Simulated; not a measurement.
# RuRb2Br6, LDA +U with spin-orbit coupling: a self-consistent calculation at fixed positions

Program: an electronic-structure code (development build), plane waves with its own PAW datasets. The cell is a known structure type with other elements put in, at an estimated volume. It was generated, and needn't be a real material.

## Input

Lengths are in Å, energies in eV and positions fractional. Keys for the starting density, mixing and convergence are left out.

```yaml
crystal:
  lattice:
    - [0.0, 5.40166081, 5.40166081]
    - [5.40166081, 0.0, 5.40166081]
    - [5.40166081, 5.40166081, 0.0]
  atoms:
    - { symbol: Ru, position: [0.0, 0.0, 0.0] }
    - { symbol: Rb, position: [0.25, 0.25, 0.25] }
    - { symbol: Rb, position: [0.75, 0.75, 0.75] }
    - { symbol: Br, position: [0.769207868, 0.230792132, 0.230792132] }
    - { symbol: Br, position: [0.230792132, 0.769207868, 0.769207868] }
    - { symbol: Br, position: [0.230792132, 0.769207868, 0.230792132] }
    - { symbol: Br, position: [0.769207868, 0.230792132, 0.769207868] }
    - { symbol: Br, position: [0.230792132, 0.230792132, 0.769207868] }
    - { symbol: Br, position: [0.769207868, 0.769207868, 0.230792132] }
kpoints:
  mp_grid: { grid: [3, 3, 3], shift: [0.0, 0.0, 0.0] }
magnetization:
  noncollinear: true
  spin_orbit: true
scf:
  occupations: { method: gaussian, width: 0.0117 }
hamiltonian:
  pseudopotentials: { kind: paw_fr }
  xc: lda
  hubbard:
    projectors: all-electron-ortho-atomic
    sites: [{ species: Ru, l: d, u_eff: 3.96 }]
    double_counting: amf
basis:
  ecutwfc: 420
```

## Result

- Free energy: -28276.8040 eV per cell, -3141.8671 eV per atom (its zero depends on the PAW datasets)
- Energy extrapolated to zero smearing: -28276.8040 eV per cell
- Valence electrons: 76
- k-points at the start of the run: 4
- Spin: spinor wavefunctions, with every site's spin moment under 0.01 μB

Electrons near each atom are the smooth valence density's integral over a sphere (radii in Å: Ru 1.40, Rb 1.40, Br 1.40). The spheres may overlap, only waves up to 11 Å⁻¹ are summed, and the values aren't ionic charges.

| Atom | Electrons |
|---|---|
| Ru 1 | 14.95 |
| Rb 2 | 7.41 |
| Rb 3 | 7.41 |
| Br 4 | 6.06 |
| Br 5 | 6.06 |
| Br 6 | 6.06 |
| Br 7 | 6.06 |
| Br 8 | 6.06 |
| Br 9 | 6.06 |

Eigenvalues of the Hubbard occupation matrices (spin and orbital together):

- Ru 1 4d: 0.27 0.27 0.54 0.54 0.54 0.54 0.99 0.99 0.99 0.99

Long-wave Fourier components of the smooth valence density, as its integral over the cell times exp(-iG·r), in electrons:

| h k l | d, Å | Re | Im |
|---|---|---|---|
| 0 0 1 | 6.237 | 18.0 | 0.00 |
| 0 1 0 | 6.237 | 18.0 | 0.00 |
| 1 0 0 | 6.237 | 18.0 | 0.00 |
| 1 1 1 | 6.237 | 18.0 | 0.00 |
| 0 1 1 | 5.402 | 10.8 | 0.00 |
| 1 0 1 | 5.402 | 10.8 | 0.00 |
| 1 1 0 | 5.402 | 10.8 | 0.00 |
| 0 1 -1 | 3.820 | 14.2 | 0.00 |
| 1 0 -1 | 3.820 | 14.2 | 0.00 |
| 1 1 2 | 3.820 | 14.2 | 0.00 |
| 1 2 1 | 3.820 | 14.2 | 0.00 |
| 1 -1 0 | 3.820 | 14.2 | 0.00 |
| 2 1 1 | 3.820 | 14.2 | 0.00 |
| 0 1 2 | 3.257 | 9.38 | 0.00 |

A later search on this cell and these settings reached a lower state, so the state above isn't the ground state.
